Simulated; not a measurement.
# Ag, a composed functional: a self-consistent calculation at fixed positions

Program: an electronic-structure code (development build), plane waves with its own PAW datasets. The cell is a known structure type with other elements put in, at an estimated volume. It was generated, and needn't be a real material.

## Input

Lengths are in Å, energies in eV and positions fractional. Keys for the starting density, mixing and convergence are left out.

```yaml
crystal:
  lattice:
    - [0.0, 2.17369, 2.17369]
    - [2.17369, 0.0, 2.17369]
    - [2.17369, 2.17369, 0.0]
  atoms:
    - { symbol: Ag, position: [0.0, 0.0, 0.0] }
kpoints:
  mp_grid: { grid: [7, 7, 7], shift: [0.0, 0.0, 0.0] }
magnetization:
  spin_polarized: false
scf:
  occupations: { method: gaussian, width: 0.0181 }
  lower_state_search: "off"
hamiltonian:
  pseudopotentials: { kind: paw }
  xc:
    exchange: { pbe: { weight: 1.0, kappa: 0.894, mu: 0.1592 } }
    correlation: pbe
basis:
  ecutwfc: 420
```

## Result

- Free energy: -7543.4834 eV per cell, -7543.4834 eV per atom (its zero depends on the PAW datasets)
- Energy extrapolated to zero smearing: -7543.4833 eV per cell
- Valence electrons: 19
- k-points at the start of the run: 20
- Spin: not polarised

Electrons near each atom are the smooth valence density's integral over a sphere (radii in Å: Ag 1.40). The spheres may overlap, only waves up to 11 Å⁻¹ are summed, and the values aren't ionic charges.

| Atom | Electrons |
|---|---|
| Ag 1 | 17.90 |

Long-wave Fourier components of the smooth valence density, as its integral over the cell times exp(-iG·r), in electrons:

| h k l | d, Å | Re | Im |
|---|---|---|---|
| 0 0 1 | 2.510 | 10.8 | 0.00 |
| 0 1 0 | 2.510 | 10.8 | 0.00 |
| 1 0 0 | 2.510 | 10.8 | 0.00 |
| 1 1 1 | 2.510 | 10.8 | 0.00 |
| 0 1 1 | 2.174 | 9.31 | 0.00 |
| 1 0 1 | 2.174 | 9.31 | 0.00 |
| 1 1 0 | 2.174 | 9.31 | 0.00 |
| 0 1 -1 | 1.537 | 5.34 | 0.00 |
| 1 0 -1 | 1.537 | 5.34 | 0.00 |
| 1 1 2 | 1.537 | 5.34 | 0.00 |
| 1 2 1 | 1.537 | 5.34 | 0.00 |
| 1 -1 0 | 1.537 | 5.34 | 0.00 |
| 2 1 1 | 1.537 | 5.34 | 0.00 |
| 0 1 2 | 1.311 | 3.57 | 0.00 |

This state isn't known to be the ground state.
